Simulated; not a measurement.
# RhClCu3S3, PBE: a self-consistent calculation at fixed positions

Program: an electronic-structure code (development build), plane waves with its own PAW datasets. The cell is a crystal's, with a point defect. It was generated, and needn't be a real material.

## Input

Lengths are in Å, energies in eV and positions fractional. Keys for the starting density, mixing and convergence are left out.

```yaml
crystal:
  lattice:
    - [3.474236, 2.007064, 3.276328]
    - [-3.510938, 2.021618, 3.306366]
    - [-0.005747, -4.039111, 3.297738]
  atoms:
    - { symbol: Rh, position: [0.254682, 0.265086, 0.245965] }
    - { symbol: Cl, position: [0.586161, 0.581137, 0.561876] }
    - { symbol: Cu, position: [0.759579, 0.191231, 0.779092] }
    - { symbol: Cu, position: [0.75631, 0.762872, 0.200546] }
    - { symbol: Cu, position: [0.199209, 0.751822, 0.746385] }
    - { symbol: S, position: [0.967139, 0.456109, 0.969575] }
    - { symbol: S, position: [0.971498, 0.976604, 0.485234] }
    - { symbol: S, position: [0.460261, 0.941728, 0.974771] }
kpoints:
  mp_grid: { grid: [4, 4, 4], shift: [0.0, 0.5, 0.0] }
magnetization:
  spin_polarized: false
scf:
  occupations: { method: fermi_dirac }
  lower_state_search: "off"
hamiltonian:
  pseudopotentials: { kind: paw }
  xc: pbe
basis:
  ecutwfc: 420
```

## Result

- Free energy: -30064.5904 eV per cell, -3758.0738 eV per atom (its zero depends on the PAW datasets)
- Energy extrapolated to zero smearing: -30064.5127 eV per cell
- Valence electrons: 99
- k-points at the start of the run: 32
- Spin: not polarised

Electrons near each atom are the smooth valence density's integral over a sphere (radii in Å: Rh 1.40, Cl 1.28, Cu 1.40, S 1.32). The spheres may overlap, only waves up to 11 Å⁻¹ are summed, and the values aren't ionic charges.

| Atom | Electrons |
|---|---|
| Rh 1 | 16.11 |
| Cl 2 | 6.39 |
| Cu 3 | 18.98 |
| Cu 4 | 19.05 |
| Cu 5 | 19.09 |
| S 6 | 5.58 |
| S 7 | 5.62 |
| S 8 | 5.54 |

Long-wave Fourier components of the smooth valence density, as its integral over the cell times exp(-iG·r), in electrons:

| h k l | d, Å | Re | Im |
|---|---|---|---|
| 0 1 0 | 5.181 | 6.01 | 7.74 |
| 0 0 1 | 5.167 | 7.66 | 6.62 |
| 1 0 0 | 5.133 | 6.48 | 7.13 |
| 0 1 1 | 3.840 | 1.96 | 2.98 |
| 1 1 0 | 3.823 | 1.65 | 6.50 |
| 1 0 1 | 3.817 | 1.63 | 8.78 |
| 0 1 -1 | 3.501 | 0.72 | -4.48 |
| 1 -1 0 | 3.493 | -0.34 | 3.42 |
| 1 0 -1 | 3.488 | -1.15 | 0.85 |
| 1 1 1 | 3.293 | -16.5 | 54.2 |
| 1 -1 -1 | 2.895 | -7.67 | 51.9 |
| 1 1 -1 | 2.892 | -6.20 | -49.7 |
| 1 -1 1 | 2.892 | -7.62 | -48.1 |
| 0 2 0 | 2.591 | -39.6 | -4.41 |

This state isn't known to be the ground state.
